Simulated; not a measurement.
# Au2Rb2Br6, a composed functional: a self-consistent calculation at fixed positions

Program: an electronic-structure code (development build), plane waves with its own PAW datasets. The cell is a known structure type with other elements put in, then strained and with its atoms displaced. It was generated, and needn't be a real material.

## Input

Lengths are in Å, energies in eV and positions fractional. Keys for the starting density, mixing and convergence are left out.

```yaml
crystal:
  lattice:
    - [3.122888, 3.920233, 5.690811]
    - [3.044926, -3.497931, 5.451569]
    - [7.973302, 0.085756, 0.00401]
  atoms:
    - { symbol: Au, position: [0.992891, 0.02752, 0.976679] }
    - { symbol: Au, position: [0.520548, 0.468062, 0.517008] }
    - { symbol: Rb, position: [0.744179, 0.760482, 0.757869] }
    - { symbol: Rb, position: [0.266582, 0.233685, 0.225497] }
    - { symbol: Br, position: [0.278508, 0.809139, 0.172609] }
    - { symbol: Br, position: [0.225709, 0.695275, 0.864331] }
    - { symbol: Br, position: [0.705907, 0.208434, 0.823517] }
    - { symbol: Br, position: [0.783552, 0.279795, 0.180351] }
    - { symbol: Br, position: [0.724557, 0.711056, 0.345705] }
    - { symbol: Br, position: [0.294921, 0.272215, 0.646268] }
kpoints:
  mp_grid: { grid: [3, 3, 3], shift: [0.0, 0.0, 0.0] }
magnetization:
  spin_polarized: false
scf:
  occupations: { method: fermi_dirac }
  lower_state_search: "off"
hamiltonian:
  pseudopotentials: { kind: paw }
  xc: { exchange: { b88: 0.19, slater: 0.81 }, correlation: pbe }
basis:
  ecutwfc: 420
```

## Result

- Free energy: -48110.4353 eV per cell, -4811.0435 eV per atom (its zero depends on the PAW datasets)
- Energy extrapolated to zero smearing: -48110.4256 eV per cell
- Valence electrons: 98
- k-points at the start of the run: 14
- Spin: not polarised

Electrons near each atom are the smooth valence density's integral over a sphere (radii in Å: Au 1.40, Rb 1.40, Br 1.40). The spheres may overlap, only waves up to 11 Å⁻¹ are summed, and the values aren't ionic charges.

| Atom | Electrons |
|---|---|
| Au 1 | 17.89 |
| Au 2 | 17.81 |
| Rb 3 | 7.42 |
| Rb 4 | 7.43 |
| Br 5 | 5.98 |
| Br 6 | 6.08 |
| Br 7 | 6.08 |
| Br 8 | 6.07 |
| Br 9 | 6.04 |
| Br 10 | 6.11 |

Long-wave Fourier components of the smooth valence density, as its integral over the cell times exp(-iG·r), in electrons:

| h k l | d, Å | Re | Im |
|---|---|---|---|
| 0 0 1 | 6.973 | 6.28 | 3.32 |
| 1 0 0 | 6.355 | -4.04 | 2.87 |
| 0 1 0 | 5.989 | -0.40 | -6.59 |
| 1 1 1 | 5.986 | 1.39 | 0.72 |
| 1 1 0 | 5.561 | 27.7 | -0.20 |
| 1 0 1 | 5.479 | 27.3 | -3.66 |
| 0 1 1 | 5.311 | 28.8 | 1.07 |
| 1 0 -1 | 4.176 | 34.8 | -2.73 |
| 0 1 -1 | 4.035 | 32.0 | 0.95 |
| 1 1 2 | 3.934 | 30.2 | 2.78 |
| 2 1 1 | 3.783 | 30.0 | -2.32 |
| 1 -1 0 | 3.703 | 28.6 | -2.85 |
| 1 1 -1 | 3.583 | 17.7 | -5.09 |
| 1 2 1 | 3.575 | 27.9 | -0.09 |

This state isn't known to be the ground state.
